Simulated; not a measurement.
# CdB2Te4, r2SCAN: a self-consistent calculation at fixed positions

Program: an electronic-structure code (development build), plane waves with its own PAW datasets. The cell is a known structure type with other elements put in, then strained and with its atoms displaced. It was generated, and needn't be a real material.

## Input

Lengths are in Å, energies in eV and positions fractional. Keys for the starting density, mixing and convergence are left out.

```yaml
crystal:
  lattice:
    - [-0.118933, 5.649606, -0.195816]
    - [5.831218, -0.118933, -0.123668]
    - [2.975995, 2.95511, -5.924979]
  atoms:
    - { symbol: Cd, position: [0.99737, 0.011062, 0.999004] }
    - { symbol: B, position: [0.76235, 0.254782, 0.494902] }
    - { symbol: B, position: [0.50921, 0.4869, 0.99425] }
    - { symbol: Te, position: [0.399555, 0.420182, 0.720486] }
    - { symbol: Te, position: [0.589164, 0.111295, 0.269735] }
    - { symbol: Te, position: [0.881661, 0.85281, 0.730588] }
    - { symbol: Te, position: [0.143629, 0.623265, 0.260096] }
kpoints:
  mp_grid: { grid: [4, 4, 3], shift: [0.0, 0.0, 0.0] }
magnetization:
  spin_polarized: false
scf:
  occupations: { method: gaussian, width: 0.016 }
  lower_state_search: "off"
hamiltonian:
  pseudopotentials: { kind: paw }
  xc: r2scan
basis:
  ecutwfc: 500
```

## Result

- Free energy: -36558.2738 eV per cell, -5222.6105 eV per atom (its zero depends on the PAW datasets)
- Energy extrapolated to zero smearing: -36558.2738 eV per cell
- Valence electrons: 90
- k-points at the start of the run: 26
- Spin: not polarised

Electrons near each atom are the smooth valence density's integral over a sphere (radii in Å: Cd 1.40, B 1.15, Te 1.40). The spheres may overlap, only waves up to 11 Å⁻¹ are summed, and the values aren't ionic charges.

| Atom | Electrons |
|---|---|
| Cd 1 | 19.00 |
| B 2 | 2.27 |
| B 3 | 2.35 |
| Te 4 | 14.13 |
| Te 5 | 14.10 |
| Te 6 | 14.11 |
| Te 7 | 14.11 |

Long-wave Fourier components of the smooth valence density, as its integral over the cell times exp(-iG·r), in electrons:

| h k l | d, Å | Re | Im |
|---|---|---|---|
| 0 0 1 | 5.751 | 11.0 | -0.08 |
| 0 1 1 | 5.290 | 12.1 | -2.86 |
| 1 0 1 | 5.205 | 12.0 | 0.48 |
| 0 1 0 | 5.105 | 11.9 | 1.31 |
| 1 0 0 | 4.929 | 11.1 | 0.37 |
| 1 -1 0 | 4.141 | 15.7 | 0.47 |
| 1 1 1 | 3.965 | 15.8 | 0.09 |
| 1 -1 1 | 3.392 | 16.8 | 41.8 |
| 1 1 2 | 3.391 | 18.6 | -41.0 |
| 1 -1 -1 | 3.330 | 15.7 | -39.2 |
| 1 0 2 | 3.277 | 14.5 | 3.13 |
| 0 1 2 | 3.269 | 15.7 | -3.59 |
| 1 1 0 | 3.151 | 17.9 | 36.7 |
| 0 1 -1 | 3.139 | 15.5 | 3.34 |

This state isn't known to be the ground state.
